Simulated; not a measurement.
# Gd2Sc2P2, PBE +U: a self-consistent calculation at fixed positions

Program: an electronic-structure code (development build), plane waves with its own PAW datasets. The cell is a known structure type with other elements put in, then strained and with its atoms displaced. It was generated, and needn't be a real material.

## Input

Lengths are in Å, energies in eV and positions fractional. Keys for the starting density, mixing and convergence are left out.

```yaml
crystal:
  lattice:
    - [2.112264, 3.670906, -0.01495]
    - [-2.100248, 3.663968, -0.008128]
    - [-0.012412, -0.024244, 7.671142]
  atoms:
    - { symbol: Gd, position: [0.0077, 0.997221, 0.501196] }
    - { symbol: Gd, position: [0.96218, 0.006403, 0.98577] }
    - { symbol: Sc, position: [0.629811, 0.693631, 0.755283] }
    - { symbol: Sc, position: [0.325872, 0.364211, 0.255498] }
    - { symbol: P, position: [0.35624, 0.311406, 0.755773] }
    - { symbol: P, position: [0.680401, 0.665497, 0.237666] }
kpoints:
  mp_grid: { grid: [5, 5, 3], shift: [0.5, 0.5, 0.5] }
magnetization:
  spin_polarized: true
scf:
  occupations: { method: fermi_dirac }
hamiltonian:
  pseudopotentials: { kind: paw }
  xc: pbe
  hubbard:
    projectors: all-electron-ortho-atomic
    sites: [{ species: Gd, l: f, u: 4.52, j: 0.44 }]
basis:
  ecutwfc: 420
```

## Result

- Free energy: -24449.9192 eV per cell, -4074.9865 eV per atom (its zero depends on the PAW datasets)
- Energy extrapolated to zero smearing: -24449.8299 eV per cell
- Valence electrons: 68
- k-points at the start of the run: 38
- Spin: collinear
- Total spin moment of the cell: about -0.4 μB

Electrons near each atom are the smooth valence density's integral over a sphere (radii in Å: Gd 1.40, Sc 1.40, P 1.39). The spheres may overlap, only waves up to 11 Å⁻¹ are summed, and the values aren't ionic charges. The spin moments are the program's own, from other spheres that don't overlap.

| Atom | Electrons | Spin moment, μB |
|---|---|---|
| Gd 1 | 15.88 | -7.37 |
| Gd 2 | 15.91 | 7.22 |
| Sc 3 | 10.15 | 0.00 |
| Sc 4 | 10.03 | -0.08 |
| P 5 | 4.89 | 0.00 |
| P 6 | 4.80 | 0.00 |

Long-wave Fourier components of the smooth valence density, as its integral over the cell times exp(-iG·r), in electrons:

| h k l | d, Å | Re | Im |
|---|---|---|---|
| 0 0 1 | 7.671 | 0.42 | 1.60 |
| 0 0 2 | 3.836 | 3.99 | 2.85 |
| 1 1 0 | 3.667 | 15.2 | 2.39 |
| 1 0 0 | 3.658 | 12.6 | 1.42 |
| 0 1 0 | 3.648 | 14.5 | 0.93 |
| 1 1 -1 | 3.317 | -9.08 | 1.38 |
| 1 0 -1 | 3.309 | 7.11 | 4.68 |
| 1 1 1 | 3.301 | 8.25 | 2.79 |
| 0 1 -1 | 3.295 | 7.57 | -3.78 |
| 1 0 1 | 3.294 | -8.13 | 2.65 |
| 0 1 1 | 3.294 | -7.73 | 3.38 |
| 1 1 -2 | 2.659 | 24.9 | 0.02 |
| 1 0 -2 | 2.655 | 26.1 | 1.39 |
| 0 1 -2 | 2.644 | 24.9 | -2.36 |

This state isn't known to be the ground state.
